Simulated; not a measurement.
# Y4Lu2Ge4C2, RPBE: a self-consistent calculation at fixed positions

Program: an electronic-structure code (development build), plane waves with its own PAW datasets. The cell is a known structure type with other elements put in, at an estimated volume, with no exact symmetry. It was generated, and needn't be a real material.

## Input

Lengths are in Å, energies in eV and positions fractional. Keys for the starting density, mixing and convergence are left out.

```yaml
crystal:
  lattice:
    - [7.26573015, 0.00396753, -0.14415873]
    - [0.00396753, 7.34397397, -0.09289567]
    - [-0.08700664, -0.05606732, 4.4010982]
  atoms:
    - { symbol: "Y", position: [0.161704, 0.664545, 0.493457] }
    - { symbol: "Y", position: [0.310526, 0.180197, 0.497397] }
    - { symbol: "Y", position: [0.822713, 0.319409, 0.524948] }
    - { symbol: "Y", position: [0.646529, 0.833072, 0.474714] }
    - { symbol: Lu, position: [0.013577, 0.000359, 0.032931] }
    - { symbol: Lu, position: [0.520491, 0.501083, 0.019497] }
    - { symbol: Ge, position: [0.624371, 0.108364, 0.001766] }
    - { symbol: Ge, position: [0.874825, 0.598331, 0.981882] }
    - { symbol: Ge, position: [0.358425, 0.856402, 0.997975] }
    - { symbol: Ge, position: [0.139891, 0.374073, 0.989857] }
    - { symbol: C, position: [0.016664, 0.011101, 0.508062] }
    - { symbol: C, position: [0.507805, 0.514766, 0.486854] }
kpoints:
  mp_grid: { grid: [3, 3, 4], shift: [0.0, 0.5, 0.5] }
magnetization:
  spin_polarized: false
scf:
  occupations: { method: fermi_dirac }
  lower_state_search: "off"
hamiltonian:
  pseudopotentials: { kind: paw }
  xc: rpbe
basis:
  ecutwfc: 420
```

## Result

- Free energy: -62624.5316 eV per cell, -5218.7110 eV per atom (its zero depends on the PAW datasets)
- Energy extrapolated to zero smearing: -62624.4481 eV per cell
- Valence electrons: 158
- k-points at the start of the run: 18
- Spin: not polarised

Electrons near each atom are the smooth valence density's integral over a sphere (radii in Å: Y 1.40, Lu 1.40, Ge 1.40, C 1.06). The spheres may overlap, only waves up to 11 Å⁻¹ are summed, and the values aren't ionic charges.

| Atom | Electrons |
|---|---|
| Y 1 | 8.90 |
| Y 2 | 8.93 |
| Y 3 | 8.91 |
| Y 4 | 8.90 |
| Lu 5 | 23.27 |
| Lu 6 | 23.31 |
| Ge 7 | 13.05 |
| Ge 8 | 13.13 |
| Ge 9 | 13.13 |
| Ge 10 | 13.14 |
| C 11 | 3.69 |
| C 12 | 3.68 |

Long-wave Fourier components of the smooth valence density, as its integral over the cell times exp(-iG·r), in electrons:

| h k l | d, Å | Re | Im |
|---|---|---|---|
| 0 1 0 | 7.342 | -1.68 | -0.31 |
| 1 0 0 | 7.261 | 0.06 | -1.78 |
| 1 1 0 | 5.164 | 19.6 | -7.31 |
| 1 -1 0 | 5.162 | 17.2 | -1.30 |
| 0 0 1 | 4.397 | 50.5 | -5.23 |
| 1 0 -1 | 3.829 | 0.43 | -0.91 |
| 0 1 -1 | 3.816 | -3.14 | 4.47 |
| 0 1 1 | 3.731 | 0.14 | -2.75 |
| 1 0 1 | 3.697 | -0.74 | 1.30 |
| 0 2 0 | 3.671 | 32.7 | -0.89 |
| 2 0 0 | 3.631 | 25.6 | -11.5 |
| 1 1 -1 | 3.427 | 16.1 | 2.98 |
| 1 -1 -1 | 3.365 | 13.9 | 3.86 |
| 1 -1 1 | 3.331 | 15.3 | -10.8 |

This state isn't known to be the ground state.
